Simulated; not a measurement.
# SbSn3, a composed functional: a self-consistent calculation at fixed positions

Program: an electronic-structure code (development build), plane waves with its own PAW datasets. The cell is a known structure type with other elements put in, at an estimated volume, with no exact symmetry. It was generated, and needn't be a real material.

## Input

Lengths are in Å, energies in eV and positions fractional. Keys for the starting density, mixing and convergence are left out.

```yaml
crystal:
  lattice:
    - [4.63103506, -0.0162475, 0.03071789]
    - [-0.0162475, 4.63698409, -0.22016283]
    - [0.03071789, -0.22016283, 4.54436889]
  atoms:
    - { symbol: Sb, position: [0.068494, 0.033483, 0.007013] }
    - { symbol: Sn, position: [0.010105, 0.429263, 0.435051] }
    - { symbol: Sn, position: [0.590049, 0.000534, 0.487306] }
    - { symbol: Sn, position: [0.479221, 0.541212, 0.104137] }
kpoints:
  mp_grid: { grid: [4, 4, 4], shift: [0.0, 0.0, 0.0] }
magnetization:
  spin_polarized: false
scf:
  occupations: { method: fermi_dirac, width: 0.0377 }
  lower_state_search: "off"
hamiltonian:
  pseudopotentials: { kind: paw }
  xc: { exchange: { b88: 0.56, rpw86: 0.44 }, correlation: pbe }
basis:
  ecutwfc: 420
```

## Result

- Free energy: -24686.6752 eV per cell, -6171.6688 eV per atom (its zero depends on the PAW datasets)
- Energy extrapolated to zero smearing: -24686.6694 eV per cell
- Valence electrons: 57
- k-points at the start of the run: 36
- Spin: not polarised

Electrons near each atom are the smooth valence density's integral over a sphere (radii in Å: Sb 1.40, Sn 1.40). The spheres may overlap, only waves up to 11 Å⁻¹ are summed, and the values aren't ionic charges.

| Atom | Electrons |
|---|---|
| Sb 1 | 13.23 |
| Sn 2 | 12.49 |
| Sn 3 | 12.33 |
| Sn 4 | 12.41 |

Long-wave Fourier components of the smooth valence density, as its integral over the cell times exp(-iG·r), in electrons:

| h k l | d, Å | Re | Im |
|---|---|---|---|
| 1 0 0 | 4.631 | 1.55 | -1.16 |
| 0 1 0 | 4.621 | 1.96 | -4.34 |
| 0 0 1 | 4.529 | -0.45 | -12.1 |
| 0 1 -1 | 3.401 | 1.39 | -4.02 |
| 1 -1 0 | 3.281 | 2.34 | 10.2 |
| 1 1 0 | 3.261 | 0.83 | -5.33 |
| 1 0 1 | 3.259 | 0.36 | -6.99 |
| 1 0 -1 | 3.217 | 1.80 | -10.9 |
| 0 1 1 | 3.090 | 0.91 | 9.96 |
| 1 -1 1 | 2.760 | 29.5 | -8.40 |
| 1 1 -1 | 2.723 | 26.6 | -5.54 |
| 1 1 1 | 2.576 | 22.1 | -8.18 |
| 1 -1 -1 | 2.565 | 20.9 | -5.05 |
| 2 0 0 | 2.315 | 19.4 | -10.1 |

This state isn't known to be the ground state.
